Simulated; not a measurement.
# P2, a composed functional: a self-consistent calculation at fixed positions

Program: an electronic-structure code (development build), plane waves with its own PAW datasets. The system is an isolated atom, molecule or cluster in a periodic box.

## Input

Lengths are in Å, energies in eV and positions fractional. Keys for the starting density, mixing and convergence are left out.

```yaml
crystal:
  lattice:
    - [10.248977, 0.0, 0.0]
    - [0.0, 11.433582, 0.0]
    - [0.0, 0.0, 11.920574]
  atoms:
    - { symbol: P, position: [0.845147, 0.333404, 0.092655] }
    - { symbol: P, position: [0.981087, 0.51465, 0.045315] }
kpoints:
  mp_grid: { grid: [1, 1, 1], shift: [0.0, 0.0, 0.0] }
magnetization:
  spin_polarized: false
scf:
  occupations: { method: fermi_dirac }
  lower_state_search: "off"
hamiltonian:
  pseudopotentials: { kind: paw }
  xc: { exchange: rpbe, correlation: lda }
basis:
  ecutwfc: 420
```

## Result

- Free energy: -1545.7964 eV per cell, -772.8982 eV per atom (its zero depends on the PAW datasets)
- Energy extrapolated to zero smearing: -1545.7933 eV per cell
- Valence electrons: 10
- k-points at the start of the run: 1
- Spin: not polarised

Electrons near each atom are the smooth valence density's integral over a sphere (radii in Å: P 1.39). The spheres may overlap, only waves up to 11 Å⁻¹ are summed, and the values aren't ionic charges.

| Atom | Electrons |
|---|---|
| P 1 | 3.79 |
| P 2 | 3.79 |

Long-wave Fourier components of the smooth valence density, as its integral over the cell times exp(-iG·r), in electrons:

| h k l | d, Å | Re | Im |
|---|---|---|---|
| 0 0 1 | 11.921 | 8.34 | -3.86 |
| 0 1 0 | 11.434 | -6.95 | -3.60 |
| 1 0 0 | 10.249 | 7.07 | 4.29 |
| 0 1 1 | 8.252 | -7.86 | -0.34 |
| 0 1 -1 | 8.252 | -4.01 | -5.17 |
| 1 0 1 | 7.771 | 8.06 | 0.91 |
| 1 0 -1 | 7.771 | 3.97 | 5.90 |
| 1 1 0 | 7.632 | -2.44 | -4.00 |
| 1 -1 0 | 7.632 | -8.27 | -0.57 |
| 1 1 1 | 6.427 | -4.36 | -2.92 |
| 1 1 -1 | 6.427 | -0.38 | -3.35 |
| 1 -1 1 | 6.427 | -6.99 | 2.67 |
| 1 -1 -1 | 6.427 | -6.84 | -3.75 |
| 0 0 2 | 5.960 | 4.64 | -5.47 |

This state isn't known to be the ground state.
